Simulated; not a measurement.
# Tb2Cu2Sb4, PBE: a self-consistent calculation at fixed positions

Program: an electronic-structure code (development build), plane waves with its own PAW datasets. The cell is disordered. It was generated, and needn't be a real material.

## Input

Lengths are in Å, energies in eV and positions fractional. Keys for the starting density, mixing and convergence are left out.

```yaml
crystal:
  lattice:
    - [6.524949, 2.541701, -0.419273]
    - [-0.064392, 5.686243, -0.339675]
    - [-1.041556, 0.203236, 4.882217]
  atoms:
    - { symbol: Tb, position: [0.981878, 0.095852, 0.30547] }
    - { symbol: Tb, position: [0.413704, 0.604023, 0.295226] }
    - { symbol: Cu, position: [0.599616, 0.786285, 0.923557] }
    - { symbol: Cu, position: [0.333415, 0.138552, 0.138766] }
    - { symbol: Sb, position: [0.99826, 0.684488, 0.921804] }
    - { symbol: Sb, position: [0.808795, 0.365026, 0.746382] }
    - { symbol: Sb, position: [0.473649, 0.255703, 0.754243] }
    - { symbol: Sb, position: [0.69476, 0.891889, 0.475241] }
kpoints:
  mp_grid: { grid: [3, 4, 4], shift: [0.0, 0.0, 0.5] }
magnetization:
  spin_polarized: false
scf:
  occupations: { method: fermi_dirac }
  lower_state_search: "off"
hamiltonian:
  pseudopotentials: { kind: paw }
  xc: pbe
basis:
  ecutwfc: 420
```

## Result

- Free energy: -59063.7637 eV per cell, -7382.9705 eV per atom (its zero depends on the PAW datasets)
- Energy extrapolated to zero smearing: -59062.9518 eV per cell
- Valence electrons: 136
- k-points at the start of the run: 24
- Spin: not polarised

Electrons near each atom are the smooth valence density's integral over a sphere (radii in Å: Tb 1.40, Cu 1.40, Sb 1.40). The spheres may overlap, only waves up to 11 Å⁻¹ are summed, and the values aren't ionic charges.

| Atom | Electrons |
|---|---|
| Tb 1 | 17.00 |
| Tb 2 | 17.04 |
| Cu 3 | 18.75 |
| Cu 4 | 18.60 |
| Sb 5 | 13.38 |
| Sb 6 | 13.50 |
| Sb 7 | 13.38 |
| Sb 8 | 13.46 |

Long-wave Fourier components of the smooth valence density, as its integral over the cell times exp(-iG·r), in electrons:

| h k l | d, Å | Re | Im |
|---|---|---|---|
| 1 0 0 | 6.354 | -20.6 | 10.7 |
| 0 1 0 | 5.311 | 11.6 | 1.76 |
| 1 1 0 | 5.077 | -11.9 | -4.67 |
| 0 0 1 | 4.839 | 15.4 | -6.59 |
| 1 0 -1 | 4.414 | 23.2 | -7.37 |
| 1 1 -1 | 3.746 | -14.2 | 9.82 |
| 0 1 1 | 3.720 | -3.41 | -8.72 |
| 1 -1 0 | 3.500 | 17.8 | 7.37 |
| 1 0 1 | 3.458 | -31.1 | -11.0 |
| 0 1 -1 | 3.449 | -0.74 | 24.0 |
| 2 1 0 | 3.302 | 27.1 | -2.72 |
| 1 1 1 | 3.301 | -31.0 | -18.4 |
| 2 0 0 | 3.177 | 18.8 | 15.9 |
| 1 -1 -1 | 3.127 | -20.6 | 4.02 |

This state isn't known to be the ground state.
